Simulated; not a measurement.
# Si3Zn3Li3, PBE: a self-consistent calculation at fixed positions

Program: an electronic-structure code (development build), plane waves with its own PAW datasets. The cell is a known structure type with other elements put in, at an estimated volume. It was generated, and needn't be a real material.

## Input

Lengths are in Å, energies in eV and positions fractional. Keys for the starting density, mixing and convergence are left out.

```yaml
crystal:
  lattice:
    - [2.09312, 3.625386, 0.0]
    - [-2.09312, 3.625386, 0.0]
    - [0.0, 0.0, 9.165492]
  atoms:
    - { symbol: Si, position: [0.0, 0.0, 0.0] }
    - { symbol: Zn, position: [0.0, 0.0, 0.29483] }
    - { symbol: Zn, position: [0.0, 0.0, 0.70517] }
    - { symbol: Li, position: [0.3333, 0.3334, 0.5] }
    - { symbol: Zn, position: [0.6667, 0.6666, 0.0] }
    - { symbol: Li, position: [0.3333, 0.3334, 0.16] }
    - { symbol: Li, position: [0.3334, 0.3333, 0.84] }
    - { symbol: Si, position: [0.6667, 0.6666, 0.36328] }
    - { symbol: Si, position: [0.6666, 0.6667, 0.63672] }
kpoints:
  mp_grid: { grid: [5, 5, 2], shift: [0.0, 0.0, 0.0] }
magnetization:
  spin_polarized: false
scf:
  occupations: { method: fermi_dirac }
  lower_state_search: "off"
hamiltonian:
  pseudopotentials: { kind: paw }
  xc: pbe
basis:
  ecutwfc: 420
```

## Result

- Free energy: -12480.2754 eV per cell, -1386.6973 eV per atom (its zero depends on the PAW datasets)
- Energy extrapolated to zero smearing: -12480.2582 eV per cell
- Valence electrons: 57
- k-points at the start of the run: 26
- Spin: not polarised

Electrons near each atom are the smooth valence density's integral over a sphere (radii in Å: Si 1.40, Zn 1.40, Li 1.40). The spheres may overlap, only waves up to 11 Å⁻¹ are summed, and the values aren't ionic charges.

| Atom | Electrons |
|---|---|
| Si 1 | 3.45 |
| Zn 2 | 11.37 |
| Zn 3 | 11.37 |
| Li 4 | 2.81 |
| Zn 5 | 11.41 |
| Li 6 | 2.78 |
| Li 7 | 2.78 |
| Si 8 | 3.33 |
| Si 9 | 3.33 |

Long-wave Fourier components of the smooth valence density, as its integral over the cell times exp(-iG·r), in electrons:

| h k l | d, Å | Re | Im |
|---|---|---|---|
| 0 0 1 | 9.165 | 4.19 | 0.00 |
| 0 0 2 | 4.583 | -4.96 | 0.00 |
| 0 1 0 | 3.625 | 10.8 | 5.60 |
| 1 0 0 | 3.625 | 10.9 | 5.60 |
| 1 1 0 | 3.625 | 10.9 | -5.60 |
| 0 1 1 | 3.371 | -7.09 | 5.97 |
| 0 1 -1 | 3.371 | -7.09 | 5.97 |
| 1 0 1 | 3.371 | -7.09 | 5.97 |
| 1 0 -1 | 3.371 | -7.09 | 5.97 |
| 1 1 1 | 3.371 | -7.09 | -5.97 |
| 1 1 -1 | 3.371 | -7.09 | -5.97 |
| 0 0 3 | 3.055 | 18.8 | 0.00 |
| 0 1 2 | 2.843 | -17.0 | 6.64 |
| 0 1 -2 | 2.843 | -17.0 | 6.64 |

This state isn't known to be the ground state.
